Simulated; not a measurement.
# Te4Ba4Na4, r2SCAN: a self-consistent calculation at fixed positions

Program: an electronic-structure code (development build), plane waves with its own PAW datasets. The cell is a known structure type with other elements put in, then strained and with its atoms displaced. It was generated, and needn't be a real material.

## Input

Lengths are in Å, energies in eV and positions fractional. Keys for the starting density, mixing and convergence are left out.

```yaml
crystal:
  lattice:
    - [8.350631, -0.046914, -0.051518]
    - [-0.028266, 5.280058, -0.102049]
    - [-0.056016, -0.184161, 9.465733]
  atoms:
    - { symbol: Te, position: [0.308577, 0.299645, 0.905896] }
    - { symbol: Te, position: [0.207767, 0.780206, 0.370131] }
    - { symbol: Te, position: [0.768194, 0.219655, 0.602089] }
    - { symbol: Te, position: [0.724879, 0.771822, 0.070142] }
    - { symbol: Ba, position: [0.030283, 0.262941, 0.208387] }
    - { symbol: Ba, position: [0.448192, 0.708593, 0.682513] }
    - { symbol: Ba, position: [0.505166, 0.227017, 0.326258] }
    - { symbol: Ba, position: [0.01839, 0.745169, 0.795263] }
    - { symbol: Na, position: [0.13935, 0.316107, 0.566336] }
    - { symbol: Na, position: [0.379198, 0.749605, 0.06081] }
    - { symbol: Na, position: [0.624689, 0.254, 0.91464] }
    - { symbol: Na, position: [0.830513, 0.772566, 0.402821] }
kpoints:
  mp_grid: { grid: [2, 4, 2], shift: [0.0, 0.5, 0.0] }
magnetization:
  spin_polarized: false
scf:
  occupations: { method: fermi_dirac }
  lower_state_search: "off"
hamiltonian:
  pseudopotentials: { kind: paw }
  xc: r2scan
basis:
  ecutwfc: 500
```

## Result

- Free energy: -57803.7527 eV per cell, -4816.9794 eV per atom (its zero depends on the PAW datasets)
- Energy extrapolated to zero smearing: -57803.6060 eV per cell
- Valence electrons: 140
- k-points at the start of the run: 8
- Spin: not polarised

Electrons near each atom are the smooth valence density's integral over a sphere (radii in Å: Te 1.40, Ba 1.40, Na 1.40). The spheres may overlap, only waves up to 11 Å⁻¹ are summed, and the values aren't ionic charges.

| Atom | Electrons |
|---|---|
| Te 1 | 14.24 |
| Te 2 | 14.20 |
| Te 3 | 14.15 |
| Te 4 | 14.16 |
| Ba 5 | 7.38 |
| Ba 6 | 7.40 |
| Ba 7 | 7.38 |
| Ba 8 | 7.37 |
| Na 9 | 8.34 |
| Na 10 | 8.37 |
| Na 11 | 8.38 |
| Na 12 | 8.29 |

Long-wave Fourier components of the smooth valence density, as its integral over the cell times exp(-iG·r), in electrons:

| h k l | d, Å | Re | Im |
|---|---|---|---|
| 0 0 1 | 9.460 | 1.26 | -0.08 |
| 1 0 0 | 8.350 | -4.55 | -2.73 |
| 1 0 -1 | 6.299 | -16.5 | 3.98 |
| 1 0 1 | 6.222 | -19.6 | -4.61 |
| 0 1 0 | 5.277 | -1.04 | 1.00 |
| 0 0 2 | 4.730 | 14.9 | 6.05 |
| 0 1 -1 | 4.686 | -23.8 | 11.1 |
| 0 1 1 | 4.534 | 17.2 | -3.05 |
| 1 -1 0 | 4.484 | -0.18 | 5.50 |
| 1 1 0 | 4.438 | 1.48 | 12.8 |
| 2 0 0 | 4.175 | -27.3 | -0.36 |
| 1 0 -2 | 4.138 | -29.4 | 9.13 |
| 1 0 2 | 4.094 | 14.8 | 4.84 |
| 1 -1 1 | 4.094 | 16.2 | -1.51 |

This state isn't known to be the ground state.
